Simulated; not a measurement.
# Ba3Ag2O8, PBE: a self-consistent calculation at fixed positions

Program: an electronic-structure code (development build), plane waves with its own PAW datasets. The cell is a known structure type with other elements put in, at an estimated volume. It was generated, and needn't be a real material.

## Input

Lengths are in Å, energies in eV and positions fractional. Keys for the starting density, mixing and convergence are left out.

```yaml
crystal:
  lattice:
    - [2.962077, 5.130452, 0.0]
    - [-2.962077, 5.130452, 0.0]
    - [0.0, -3.420301, 7.270815]
  atoms:
    - { symbol: Ba, position: [0.0, 0.0, 0.0] }
    - { symbol: Ba, position: [0.2053, 0.2053, 0.6159] }
    - { symbol: Ba, position: [0.7947, 0.7947, 0.3841] }
    - { symbol: Ag, position: [0.4076, 0.4076, 0.2228] }
    - { symbol: Ag, position: [0.5924, 0.5924, 0.7772] }
    - { symbol: O, position: [0.328, 0.328, 0.984] }
    - { symbol: O, position: [0.672, 0.672, 0.016] }
    - { symbol: O, position: [0.7264, 0.2398, 0.6926] }
    - { symbol: O, position: [0.7264, 0.7264, 0.6926] }
    - { symbol: O, position: [0.2398, 0.7264, 0.6926] }
    - { symbol: O, position: [0.2736, 0.7602, 0.3074] }
    - { symbol: O, position: [0.7602, 0.2736, 0.3074] }
    - { symbol: O, position: [0.2736, 0.2736, 0.3074] }
kpoints:
  mp_grid: { grid: [4, 4, 3], shift: [0.5, 0.5, 0.5] }
magnetization:
  spin_polarized: false
scf:
  occupations: { method: fermi_dirac }
  lower_state_search: "off"
hamiltonian:
  pseudopotentials: { kind: paw }
  xc: pbe
basis:
  ecutwfc: 420
```

## Result

- Free energy: -37556.7984 eV per cell, -2888.9845 eV per atom (its zero depends on the PAW datasets)
- Energy extrapolated to zero smearing: -37556.5915 eV per cell
- Valence electrons: 116
- k-points at the start of the run: 16
- Spin: not polarised

Electrons near each atom are the smooth valence density's integral over a sphere (radii in Å: Ba 1.40, Ag 1.40, O 0.95). The spheres may overlap, only waves up to 11 Å⁻¹ are summed, and the values aren't ionic charges.

| Atom | Electrons |
|---|---|
| Ba 1 | 7.32 |
| Ba 2 | 7.34 |
| Ba 3 | 7.34 |
| Ag 4 | 20.04 |
| Ag 5 | 20.04 |
| O 6 | 5.67 |
| O 7 | 5.67 |
| O 8 | 5.66 |
| O 9 | 5.66 |
| O 10 | 5.66 |
| O 11 | 5.66 |
| O 12 | 5.66 |
| O 13 | 5.66 |

Long-wave Fourier components of the smooth valence density, as its integral over the cell times exp(-iG·r), in electrons:

| h k l | d, Å | Re | Im |
|---|---|---|---|
| 0 0 1 | 7.271 | 1.19 | 0.00 |
| 0 1 0 | 4.994 | -24.2 | 0.00 |
| 1 0 0 | 4.994 | -24.2 | 0.00 |
| 1 1 -1 | 4.994 | -24.2 | 0.00 |
| 0 1 -1 | 4.642 | 12.9 | 0.00 |
| 1 0 -1 | 4.642 | 12.9 | 0.00 |
| 1 1 0 | 4.642 | 12.9 | 0.00 |
| 0 1 1 | 3.737 | -22.5 | 0.00 |
| 1 1 -2 | 3.737 | -22.5 | 0.00 |
| 1 0 1 | 3.737 | -22.5 | 0.00 |
| 0 0 2 | 3.635 | -33.2 | 0.00 |
| 0 1 -2 | 3.323 | 27.0 | 0.00 |
| 1 0 -2 | 3.323 | 27.0 | 0.00 |
| 1 1 1 | 3.323 | 27.0 | 0.00 |

This state isn't known to be the ground state.
